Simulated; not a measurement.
# Sm2H2Br2, PBE +U: a self-consistent calculation at fixed positions

Program: an electronic-structure code (development build), plane waves with its own PAW datasets. The cell is a known structure type with other elements put in, at an estimated volume. It was generated, and needn't be a real material.

## Input

Lengths are in Å, energies in eV and positions fractional. Keys for the starting density, mixing and convergence are left out.

```yaml
crystal:
  lattice:
    - [3.89741728, 0.0, 0.0]
    - [0.0, 3.89741728, 0.0]
    - [0.0, 0.0, 7.99182702]
  atoms:
    - { symbol: Sm, position: [0.0, 0.5, 0.14] }
    - { symbol: Sm, position: [0.5, 0.0, 0.86] }
    - { symbol: H, position: [0.0, 0.0, 0.0] }
    - { symbol: H, position: [0.5, 0.5, 0.0] }
    - { symbol: Br, position: [0.0, 0.5, 0.67] }
    - { symbol: Br, position: [0.5, 0.0, 0.33] }
kpoints:
  mp_grid: { grid: [5, 5, 3], shift: [0.5, 0.5, 0.0] }
magnetization:
  spin_polarized: true
scf:
  occupations: { method: methfessel_paxton, width: 0.1028 }
hamiltonian:
  pseudopotentials: { kind: paw }
  xc: pbe
  hubbard:
    projectors: atomic
    sites: [{ species: Sm, l: f, u: 5.9, j: 0.5 }]
basis:
  ecutwfc: 420
```

## Result

- Free energy: -22093.5684 eV per cell, -3682.2614 eV per atom (its zero depends on the PAW datasets)
- Energy extrapolated to zero smearing: -22093.5684 eV per cell
- Valence electrons: 48
- k-points at the start of the run: 38 (the crystal's symmetry wasn't imposed)
- Spin: collinear
- Total spin moment of the cell: about 12.0 μB

Electrons near each atom are the smooth valence density's integral over a sphere (radii in Å: Sm 1.40, H 0.66, Br 1.40). The spheres may overlap, only waves up to 11 Å⁻¹ are summed, and the values aren't ionic charges. The spin moments are the program's own, from other spheres that don't overlap.

| Atom | Electrons | Spin moment, μB |
|---|---|---|
| Sm 1 | 13.89 | 5.58 |
| Sm 2 | 13.89 | 5.58 |
| H 3 | 0.73 | 0.00 |
| H 4 | 0.73 | 0.00 |
| Br 5 | 6.11 | -0.03 |
| Br 6 | 6.11 | -0.03 |

Long-wave Fourier components of the smooth valence density, as its integral over the cell times exp(-iG·r), in electrons:

| h k l | d, Å | Re | Im |
|---|---|---|---|
| 0 0 1 | 7.992 | 14.3 | 0.00 |
| 0 0 2 | 3.996 | -6.88 | 0.00 |
| 0 1 1 | 3.503 | 0.00 | 9.03 |
| 0 1 -1 | 3.503 | 0.00 | -9.03 |
| 1 0 1 | 3.503 | 0.00 | -9.03 |
| 1 0 -1 | 3.503 | 0.00 | 9.03 |
| 0 1 2 | 2.790 | 0.00 | 20.5 |
| 0 1 -2 | 2.790 | 0.00 | -20.5 |
| 1 0 2 | 2.790 | 0.00 | -20.5 |
| 1 0 -2 | 2.790 | 0.00 | 20.5 |
| 1 1 0 | 2.756 | -19.5 | 0.00 |
| 1 -1 0 | 2.756 | -19.5 | 0.00 |
| 0 0 3 | 2.664 | -8.00 | 0.00 |
| 1 1 1 | 2.605 | -6.35 | 0.00 |

This state isn't known to be the ground state. An open f shell has many self-consistent states, and a run often ends in a higher one.
